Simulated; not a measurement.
# MnSe, r2SCAN: a self-consistent calculation at fixed positions

Program: an electronic-structure code (development build), plane waves with its own PAW datasets. The cell is a known structure type with other elements put in, at an estimated volume. It was generated, and needn't be a real material.

## Input

Lengths are in Å, energies in eV and positions fractional. Keys for the starting density, mixing and convergence are left out.

```yaml
crystal:
  lattice:
    - [0.0, 2.72589522, 2.72589522]
    - [2.72589522, 0.0, 2.72589522]
    - [2.72589522, 2.72589522, 0.0]
  atoms:
    - { symbol: Mn, position: [0.0, 0.0, 0.0], spin: 5.0 }
    - { symbol: Se, position: [0.5, 0.5, 0.5] }
kpoints:
  mp_grid: { grid: [6, 6, 6], shift: [0.0, 0.0, 0.0] }
magnetization:
  spin_polarized: true
scf:
  occupations: { method: fermi_dirac }
hamiltonian:
  pseudopotentials: { kind: paw }
  xc: r2scan
basis:
  ecutwfc: 500
```

## Result

- Free energy: -9383.8336 eV per cell, -4691.9168 eV per atom (its zero depends on the PAW datasets)
- Energy extrapolated to zero smearing: -9383.8288 eV per cell
- Valence electrons: 31
- k-points at the start of the run: 16
- Spin: collinear
- Total spin moment of the cell: about 5.0 μB

Electrons near each atom are the smooth valence density's integral over a sphere (radii in Å: Mn 1.40, Se 1.40). The spheres may overlap, only waves up to 11 Å⁻¹ are summed, and the values aren't ionic charges. The spin moments are the program's own, from other spheres that don't overlap.

| Atom | Electrons | Spin moment, μB |
|---|---|---|
| Mn 1 | 13.81 | 4.51 |
| Se 2 | 15.24 | 0.14 |

Long-wave Fourier components of the smooth valence density, as its integral over the cell times exp(-iG·r), in electrons:

| h k l | d, Å | Re | Im |
|---|---|---|---|
| 0 0 1 | 3.148 | -0.71 | 0.00 |
| 0 1 0 | 3.148 | -0.71 | 0.00 |
| 1 0 0 | 3.148 | -0.71 | 0.00 |
| 1 1 1 | 3.148 | -0.71 | 0.00 |
| 0 1 1 | 2.726 | 19.9 | 0.00 |
| 1 0 1 | 2.726 | 19.9 | 0.00 |
| 1 1 0 | 2.726 | 19.9 | 0.00 |
| 1 -1 0 | 1.927 | 14.8 | 0.00 |
| 0 1 -1 | 1.927 | 14.8 | 0.00 |
| 1 0 -1 | 1.927 | 14.8 | 0.00 |
| 1 1 2 | 1.927 | 14.8 | 0.00 |
| 1 2 1 | 1.927 | 14.8 | 0.00 |
| 2 1 1 | 1.927 | 14.8 | 0.00 |
| 1 -1 1 | 1.644 | -0.14 | 0.00 |

This state isn't known to be the ground state.
